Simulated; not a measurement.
# NbF6Rb2, PBE: a self-consistent calculation at fixed positions

Program: an electronic-structure code (development build), plane waves with its own PAW datasets. The cell is a slab in vacuum. It was generated, and needn't be a real material.

## Input

Lengths are in Å, energies in eV and positions fractional. Keys for the starting density, mixing and convergence are left out.

```yaml
crystal:
  lattice:
    - [4.830225, 0.0, 0.0]
    - [-0.161476, -6.171357, 0.0]
    - [0.0, 0.0, 20.37135195]
  atoms:
    - { symbol: Nb, position: [0.999533, 0.246507, 0.49848589] }
    - { symbol: F, position: [0.801998, 0.249695, 0.42103811] }
    - { symbol: F, position: [0.797805, 0.486382, 0.54195834] }
    - { symbol: F, position: [0.797855, 0.01874, 0.54028956] }
    - { symbol: F, position: [0.202437, 0.245266, 0.57901716] }
    - { symbol: F, position: [0.19005, 0.480278, 0.45957846] }
    - { symbol: F, position: [0.199794, 0.023767, 0.46115155] }
    - { symbol: Rb, position: [0.331187, 0.743162, 0.58274738] }
    - { symbol: Rb, position: [0.664689, 0.743046, 0.41725262] }
kpoints:
  mp_grid: { grid: [4, 3, 1], shift: [0.5, 0.5, 0.0] }
magnetization:
  spin_polarized: false
scf:
  occupations: { method: fermi_dirac }
  lower_state_search: "off"
hamiltonian:
  pseudopotentials: { kind: paw }
  xc: pbe
efield:
  axis: 3
  dipole_correction: true
basis:
  ecutwfc: 420
```

## Result

- Free energy: -15945.7368 eV per cell, -1771.7485 eV per atom (its zero depends on the PAW datasets)
- Energy extrapolated to zero smearing: -15945.6263 eV per cell
- Valence electrons: 73
- k-points at the start of the run: 6
- Spin: not polarised

Electrons near each atom are the smooth valence density's integral over a sphere (radii in Å: Nb 1.40, F 0.96, Rb 1.40). The spheres may overlap, only waves up to 11 Å⁻¹ are summed, and the values aren't ionic charges.

| Atom | Electrons |
|---|---|
| Nb 1 | 12.70 |
| F 2 | 6.78 |
| F 3 | 6.73 |
| F 4 | 6.77 |
| F 5 | 6.75 |
| F 6 | 6.78 |
| F 7 | 6.78 |
| Rb 8 | 7.43 |
| Rb 9 | 7.43 |

Long-wave Fourier components of the smooth valence density, as its integral over the cell times exp(-iG·r), in electrons:

| h k l | d, Å | Re | Im |
|---|---|---|---|
| 0 0 1 | 20.371 | -67.3 | 0.01 |
| 0 0 2 | 10.186 | 52.1 | -0.06 |
| 0 0 3 | 6.790 | -31.9 | 0.07 |
| 0 1 0 | 6.171 | -0.25 | -13.2 |
| 0 1 1 | 5.906 | -0.02 | 13.3 |
| 0 1 -1 | 5.906 | 0.33 | 13.1 |
| 0 1 2 | 5.278 | 0.46 | -13.2 |
| 0 1 -2 | 5.278 | -0.25 | -12.9 |
| 0 0 4 | 5.093 | 11.9 | 0.03 |
| 1 0 0 | 4.829 | 15.4 | 0.11 |
| 1 0 1 | 4.698 | -10.3 | -0.29 |
| 1 0 -1 | 4.698 | -20.4 | 0.11 |
| 0 1 3 | 4.567 | -0.95 | 12.3 |
| 0 1 -3 | 4.567 | 0.10 | 12.0 |

This state isn't known to be the ground state.
